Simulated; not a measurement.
# Pt4S8Se, r2SCAN: a self-consistent calculation at fixed positions

Program: an electronic-structure code (development build), plane waves with its own PAW datasets. The cell is a crystal's, with a point defect. It was generated, and needn't be a real material.

## Input

Lengths are in Å, energies in eV and positions fractional. Keys for the starting density, mixing and convergence are left out.

```yaml
crystal:
  lattice:
    - [1.88573, 3.21795, -5.451154]
    - [-3.56633, 6.386633, 0.04212]
    - [1.897234, 3.293757, 5.501363]
  atoms:
    - { symbol: Pt, position: [0.004289, 0.997239, 0.001404] }
    - { symbol: Pt, position: [0.004485, 0.502425, 0.001153] }
    - { symbol: Pt, position: [0.500452, 0.00127, 0.493457] }
    - { symbol: Pt, position: [0.500032, 0.504829, 0.50361] }
    - { symbol: S, position: [0.047001, 0.165181, 0.297762] }
    - { symbol: S, position: [0.040919, 0.665074, 0.293606] }
    - { symbol: S, position: [0.547728, 0.168029, 0.788167] }
    - { symbol: S, position: [0.54543, 0.661054, 0.788562] }
    - { symbol: S, position: [0.464191, 0.333248, 0.208491] }
    - { symbol: S, position: [0.466241, 0.825239, 0.215148] }
    - { symbol: S, position: [0.961814, 0.333288, 0.706121] }
    - { symbol: S, position: [0.963792, 0.834308, 0.710046] }
    - { symbol: Se, position: [0.271212, 0.026126, 0.79352] }
kpoints:
  mp_grid: { grid: [3, 3, 3], shift: [0.0, 0.5, 0.0] }
magnetization:
  spin_polarized: false
scf:
  occupations: { method: fermi_dirac }
  lower_state_search: "off"
hamiltonian:
  pseudopotentials: { kind: paw }
  xc: r2scan
basis:
  ecutwfc: 500
```

## Result

- Free energy: -62871.5430 eV per cell, -4836.2725 eV per atom (its zero depends on the PAW datasets)
- Energy extrapolated to zero smearing: -62871.4563 eV per cell
- Valence electrons: 136
- k-points at the start of the run: 14
- Spin: not polarised

Electrons near each atom are the smooth valence density's integral over a sphere (radii in Å: Pt 1.40, S 1.32, Se 1.40). The spheres may overlap, only waves up to 11 Å⁻¹ are summed, and the values aren't ionic charges.

| Atom | Electrons |
|---|---|
| Pt 1 | 16.95 |
| Pt 2 | 16.83 |
| Pt 3 | 16.89 |
| Pt 4 | 16.93 |
| S 5 | 5.19 |
| S 6 | 5.15 |
| S 7 | 5.32 |
| S 8 | 5.22 |
| S 9 | 5.15 |
| S 10 | 5.31 |
| S 11 | 5.30 |
| S 12 | 5.20 |
| Se 13 | 15.16 |

Long-wave Fourier components of the smooth valence density, as its integral over the cell times exp(-iG·r), in electrons:

| h k l | d, Å | Re | Im |
|---|---|---|---|
| 0 1 0 | 6.292 | 13.7 | -1.47 |
| 0 0 1 | 5.596 | 3.14 | 12.9 |
| 0 1 1 | 5.590 | 5.89 | 11.9 |
| 1 0 0 | 5.554 | -1.85 | -14.3 |
| 1 1 0 | 5.521 | -3.68 | -13.0 |
| 1 0 -1 | 5.476 | 46.9 | -2.83 |
| 1 -1 -1 | 4.141 | -12.1 | -5.44 |
| 1 1 -1 | 4.120 | -12.4 | 0.21 |
| 1 1 1 | 3.765 | 10.2 | -4.46 |
| 0 1 -1 | 3.484 | 1.02 | -10.7 |
| 1 -1 0 | 3.481 | 0.69 | -11.8 |
| 0 2 1 | 3.479 | 6.69 | 10.6 |
| 1 2 0 | 3.456 | -4.99 | -9.94 |
| 1 0 1 | 3.239 | 45.2 | -4.69 |

This state isn't known to be the ground state.
